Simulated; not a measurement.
# MoBO4Si, a composed functional +U: a self-consistent calculation at fixed positions

Program: an electronic-structure code (development build), plane waves with its own PAW datasets. The cell is a known structure type with other elements put in, at an estimated volume. It was generated, and needn't be a real material.

## Input

Lengths are in Å, energies in eV and positions fractional. Keys for the starting density, mixing and convergence are left out.

```yaml
crystal:
  lattice:
    - [0.0, 4.52394435, 0.0]
    - [4.52394435, 0.0, 0.0]
    - [2.26197167, 2.26197167, -3.50122169]
  atoms:
    - { symbol: Mo, position: [0.5, 0.5, 0.0] }
    - { symbol: B, position: [0.75, 0.25, 0.5] }
    - { symbol: O, position: [0.283, 0.3984, 0.743] }
    - { symbol: O, position: [0.6016, 0.026, 0.257] }
    - { symbol: O, position: [0.974, 0.8586, 0.743] }
    - { symbol: O, position: [0.1414, 0.717, 0.257] }
    - { symbol: Si, position: [0.0, 0.0, 0.0] }
kpoints:
  mp_grid: { grid: [5, 5, 5], shift: [0.0, 0.0, 0.0] }
magnetization:
  spin_polarized: false
scf:
  occupations: { method: fermi_dirac }
  lower_state_search: "off"
hamiltonian:
  pseudopotentials: { kind: paw }
  xc:
    exchange: { pbe: { weight: 1.0, kappa: 0.503, mu: 0.2019 } }
    correlation: pbesol
  hubbard:
    projectors: all-electron-ortho-atomic
    sites: [{ species: Mo, l: d, u: 3.41, j: 0.72 }]
basis:
  ecutwfc: 420
```

## Result

- Free energy: -7987.1617 eV per cell, -1141.0231 eV per atom (its zero depends on the PAW datasets)
- Energy extrapolated to zero smearing: -7987.0890 eV per cell
- Valence electrons: 45
- k-points at the start of the run: 21
- Spin: not polarised

Electrons near each atom are the smooth valence density's integral over a sphere (radii in Å: Mo 1.40, B 1.15, O 0.95, Si 1.40). The spheres may overlap, only waves up to 11 Å⁻¹ are summed, and the values aren't ionic charges.

| Atom | Electrons |
|---|---|
| Mo 1 | 12.57 |
| B 2 | 2.19 |
| O 3 | 5.75 |
| O 4 | 5.75 |
| O 5 | 5.75 |
| O 6 | 5.75 |
| Si 7 | 6.64 |

Eigenvalues of the Hubbard occupation matrices (for one spin):

- Mo 1 4d: 0.22 0.22 0.30 0.66 0.82

Long-wave Fourier components of the smooth valence density, as its integral over the cell times exp(-iG·r), in electrons:

| h k l | d, Å | Re | Im |
|---|---|---|---|
| 0 1 0 | 3.800 | -4.63 | 3.35 |
| 1 0 0 | 3.800 | -4.63 | -3.35 |
| 0 1 1 | 3.800 | -4.63 | -3.35 |
| 1 0 1 | 3.800 | -4.63 | 3.35 |
| 0 0 1 | 3.501 | 7.73 | 0.00 |
| 1 1 1 | 3.199 | 6.53 | 0.00 |
| 1 -1 0 | 3.199 | 6.53 | 0.00 |
| 1 1 0 | 2.362 | 6.82 | 12.2 |
| 1 -1 1 | 2.362 | 6.82 | 12.2 |
| 1 -1 -1 | 2.362 | 6.82 | -12.2 |
| 1 1 2 | 2.362 | 6.82 | -12.2 |
| 0 2 1 | 2.262 | -2.87 | 0.00 |
| 2 0 1 | 2.262 | -2.87 | 0.00 |
| 0 1 -1 | 2.074 | -6.60 | 3.33 |

This state isn't known to be the ground state.
